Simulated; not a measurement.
# Nb3Si6, a composed functional: a self-consistent calculation at fixed positions

Program: an electronic-structure code (development build), plane waves with its own PAW datasets. The cell is strained, with displaced atoms. It was generated, and needn't be a real material.

## Input

Lengths are in Å, energies in eV and positions fractional. Keys for the starting density, mixing and convergence are left out.

```yaml
crystal:
  lattice:
    - [4.825705, 0.09026, 0.034627]
    - [-2.334685, 4.123, 0.013873]
    - [0.047367, 0.04926, 6.647509]
  atoms:
    - { symbol: Nb, position: [0.489175, 0.026439, 0.519221] }
    - { symbol: Nb, position: [0.432873, 0.466938, 0.812839] }
    - { symbol: Nb, position: [0.963644, 0.443358, 0.159057] }
    - { symbol: Si, position: [0.217542, 0.331196, 0.506895] }
    - { symbol: Si, position: [0.847945, 0.203799, 0.855945] }
    - { symbol: Si, position: [0.711806, 0.877829, 0.150801] }
    - { symbol: Si, position: [0.781177, 0.669831, 0.521617] }
    - { symbol: Si, position: [0.123294, 0.786589, 0.788408] }
    - { symbol: Si, position: [0.3396, 0.23214, 0.157706] }
kpoints:
  mp_grid: { grid: [3, 3, 2], shift: [0, 0, 0] }
magnetization:
  spin_polarized: false
scf:
  occupations: { method: methfessel_paxton, width: 0.0482 }
hamiltonian:
  pseudopotentials: { kind: paw }
  xc:
    exchange: pbe
    correlation: pbe
    exx: { coeff: 0.496, omega: 0.148 }
basis:
  ecutwfc: 420
```

## Result

The hybrid ran on the mesh above. Its free energy and density were then corrected to a 4×4×3 mesh, by adding the change that a PBE run showed between the two meshes.

- Free energy: -17490.4443 eV per cell, -1943.3827 eV per atom (its zero depends on the PAW datasets)
- Valence electrons: 63
- k-points at the start of the run: 10
- Spin: not polarised

Electrons near each atom are the smooth valence density's integral over a sphere (radii in Å: Nb 1.40, Si 1.40). The spheres may overlap, only waves up to 11 Å⁻¹ are summed, and the values aren't ionic charges.

| Atom | Electrons |
|---|---|
| Nb 1 | 11.63 |
| Nb 2 | 11.89 |
| Nb 3 | 11.73 |
| Si 4 | 4.00 |
| Si 5 | 3.97 |
| Si 6 | 3.60 |
| Si 7 | 3.78 |
| Si 8 | 3.80 |
| Si 9 | 3.65 |

Long-wave Fourier components of the smooth valence density, as its integral over the cell times exp(-iG·r), in electrons:

| h k l | d, Å | Re | Im |
|---|---|---|---|
| 0 0 1 | 6.646 | -0.78 | 3.20 |
| 1 0 0 | 4.243 | -6.61 | -1.84 |
| 0 1 0 | 4.166 | -7.66 | -7.28 |
| 1 -1 0 | 4.108 | -5.47 | 1.40 |
| 1 0 1 | 3.609 | 13.9 | -10.6 |
| 0 1 1 | 3.553 | -13.9 | -2.20 |
| 1 0 -1 | 3.545 | 4.18 | 12.5 |
| 0 1 -1 | 3.507 | -10.7 | -1.15 |
| 1 -1 1 | 3.502 | 4.55 | 13.7 |
| 1 -1 -1 | 3.487 | 4.05 | -6.12 |
| 0 0 2 | 3.323 | -0.98 | -4.48 |
| 1 0 2 | 2.642 | -1.58 | -5.31 |
| 0 1 2 | 2.616 | 9.65 | -0.20 |
| 1 0 -2 | 2.592 | -6.80 | 7.37 |

This state isn't known to be the ground state.
